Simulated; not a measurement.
# Pd4Se4Sb4, a composed functional: a self-consistent calculation at fixed positions

Program: an electronic-structure code (development build), plane waves with its own PAW datasets. The cell is a crystal's, with a point defect. It was generated, and needn't be a real material.

## Input

Lengths are in Å, energies in eV and positions fractional. Keys for the starting density, mixing and convergence are left out.

```yaml
crystal:
  lattice:
    - [6.248573, -0.168035, 0.123281]
    - [-0.168035, 6.267536, -0.085305]
    - [0.123281, -0.085305, 6.389664]
  atoms:
    - { symbol: Pd, position: [0.267741, 0.725204, 0.246819] }
    - { symbol: Pd, position: [0.24399, 0.260595, 0.764957] }
    - { symbol: Pd, position: [0.782583, 0.703966, 0.744974] }
    - { symbol: Se, position: [0.767459, 0.220665, 0.293946] }
    - { symbol: Sb, position: [0.116746, 0.123469, 0.112011] }
    - { symbol: Sb, position: [0.354458, 0.881928, 0.636712] }
    - { symbol: Sb, position: [0.636217, 0.345231, 0.895682] }
    - { symbol: Sb, position: [0.865242, 0.628142, 0.369037] }
    - { symbol: Se, position: [0.61282, 0.854398, 0.133688] }
    - { symbol: Pd, position: [0.858344, 0.087901, 0.620014] }
    - { symbol: Se, position: [0.126582, 0.623225, 0.911484] }
    - { symbol: Se, position: [0.380579, 0.38628, 0.368963] }
kpoints:
  mp_grid: { grid: [3, 3, 3], shift: [0.5, 0.5, 0.5] }
magnetization:
  spin_polarized: false
scf:
  occupations: { method: fermi_dirac }
  lower_state_search: "off"
hamiltonian:
  pseudopotentials: { kind: paw }
  xc: { exchange: rpw86, correlation: pbe }
total_charge: -1
basis:
  ecutwfc: 420
```

## Result

- Free energy: -76206.2658 eV per cell, -6350.5221 eV per atom (its zero depends on the PAW datasets)
- Energy extrapolated to zero smearing: -76206.1722 eV per cell
- Valence electrons: 197
- k-points at the start of the run: 14
- Spin: not polarised

Electrons near each atom are the smooth valence density's integral over a sphere (radii in Å: Pd 1.40, Se 1.40, Sb 1.40). The spheres may overlap, only waves up to 11 Å⁻¹ are summed, and the values aren't ionic charges.

| Atom | Electrons |
|---|---|
| Pd 1 | 17.68 |
| Pd 2 | 17.55 |
| Pd 3 | 17.53 |
| Se 4 | 15.36 |
| Sb 5 | 13.22 |
| Sb 6 | 13.10 |
| Sb 7 | 13.16 |
| Sb 8 | 13.26 |
| Se 9 | 15.19 |
| Pd 10 | 17.40 |
| Se 11 | 15.22 |
| Se 12 | 15.10 |

Long-wave Fourier components of the smooth valence density, as its integral over the cell times exp(-iG·r), in electrons:

| h k l | d, Å | Re | Im |
|---|---|---|---|
| 0 0 1 | 6.384 | 0.54 | -0.50 |
| 0 1 0 | 6.259 | -1.69 | 3.04 |
| 1 0 0 | 6.239 | 4.19 | 0.34 |
| 1 0 1 | 4.549 | -1.46 | -0.46 |
| 1 -1 0 | 4.540 | 1.54 | 6.78 |
| 0 1 -1 | 4.527 | -9.82 | 1.34 |
| 0 1 1 | 4.414 | 0.53 | 6.71 |
| 1 0 -1 | 4.380 | 2.30 | -17.6 |
| 1 1 0 | 4.306 | 2.40 | 7.35 |
| 1 -1 1 | 3.783 | 8.45 | 16.5 |
| 1 -1 -1 | 3.622 | -15.9 | -19.3 |
| 1 1 1 | 3.584 | -6.99 | -23.6 |
| 1 1 -1 | 3.556 | -6.80 | 18.0 |
| 0 0 2 | 3.192 | -40.5 | 4.82 |

This state isn't known to be the ground state.
